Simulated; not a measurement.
# Br2H12B2, PBE: a self-consistent calculation at fixed positions

Program: an electronic-structure code (development build), plane waves with its own PAW datasets. The cell is a slab in vacuum. It was generated, and needn't be a real material.

## Input

Lengths are in Å, energies in eV and positions fractional. Keys for the starting density, mixing and convergence are left out.

```yaml
crystal:
  lattice:
    - [6.188348, 0.0, 0.0]
    - [-0.03926, 5.554864, 0.0]
    - [0.0, 0.0, 13.444469]
  atoms:
    - { symbol: Br, position: [0.99846, 0.264265, 0.277948] }
    - { symbol: Br, position: [0.504571, 0.752616, 0.069305] }
    - { symbol: H, position: [0.99621, 0.45582, 0.286831] }
    - { symbol: H, position: [0.494796, 0.559283, 0.073611] }
    - { symbol: H, position: [0.135509, 0.161484, 0.312566] }
    - { symbol: H, position: [0.360555, 0.856249, 0.100695] }
    - { symbol: H, position: [0.862449, 0.151479, 0.311433] }
    - { symbol: H, position: [0.634074, 0.851439, 0.10488] }
    - { symbol: B, position: [0.003883, 0.193945, 0.146034] }
    - { symbol: B, position: [0.512362, 0.816603, 0.35292] }
    - { symbol: H, position: [0.995675, 0.955722, 0.112954] }
    - { symbol: H, position: [0.500012, 0.0554, 0.332936] }
    - { symbol: H, position: [0.189682, 0.275391, 0.103616] }
    - { symbol: H, position: [0.30186, 0.731888, 0.311602] }
    - { symbol: H, position: [0.824078, 0.26841, 0.103397] }
    - { symbol: H, position: [0.688855, 0.747605, 0.316285] }
kpoints:
  mp_grid: { grid: [3, 3, 1], shift: [0.5, 0.0, 0.0] }
magnetization:
  spin_polarized: false
scf:
  occupations: { method: fermi_dirac }
  lower_state_search: "off"
hamiltonian:
  pseudopotentials: { kind: paw }
  xc: pbe
basis:
  ecutwfc: 420
```

## Result

- Free energy: -6027.4655 eV per cell, -376.7166 eV per atom (its zero depends on the PAW datasets)
- Energy extrapolated to zero smearing: -6027.3209 eV per cell
- Valence electrons: 32
- k-points at the start of the run: 5
- Spin: not polarised

Electrons near each atom are the smooth valence density's integral over a sphere (radii in Å: Br 1.40, H 0.66, B 1.15). The spheres may overlap, only waves up to 11 Å⁻¹ are summed, and the values aren't ionic charges.

| Atom | Electrons |
|---|---|
| Br 1 | 7.76 |
| Br 2 | 7.42 |
| H 3 | 1.12 |
| H 4 | 1.11 |
| H 5 | 1.08 |
| H 6 | 1.05 |
| H 7 | 1.07 |
| H 8 | 1.13 |
| B 9 | 3.33 |
| B 10 | 2.71 |
| H 11 | 0.64 |
| H 12 | 0.69 |
| H 13 | 0.66 |
| H 14 | 0.62 |
| H 15 | 0.68 |
| H 16 | 0.73 |

Long-wave Fourier components of the smooth valence density, as its integral over the cell times exp(-iG·r), in electrons:

| h k l | d, Å | Re | Im |
|---|---|---|---|
| 0 0 1 | 13.444 | 7.23 | -22.7 |
| 0 0 2 | 6.722 | -5.14 | -3.76 |
| 1 0 0 | 6.188 | -0.14 | 0.31 |
| 1 0 1 | 5.621 | -2.42 | -3.21 |
| 1 0 -1 | 5.621 | -2.80 | 3.09 |
| 0 1 0 | 5.555 | 3.11 | 0.08 |
| 0 1 1 | 5.134 | -2.74 | 0.18 |
| 0 1 -1 | 5.134 | 2.72 | 4.92 |
| 1 0 2 | 4.553 | -8.19 | 0.59 |
| 1 0 -2 | 4.553 | -7.84 | -0.56 |
| 0 0 3 | 4.481 | 6.12 | -4.66 |
| 0 1 2 | 4.282 | 0.38 | 6.72 |
| 0 1 -2 | 4.282 | -1.36 | 6.84 |
| 1 -1 0 | 4.148 | -0.47 | 14.8 |

This state isn't known to be the ground state.
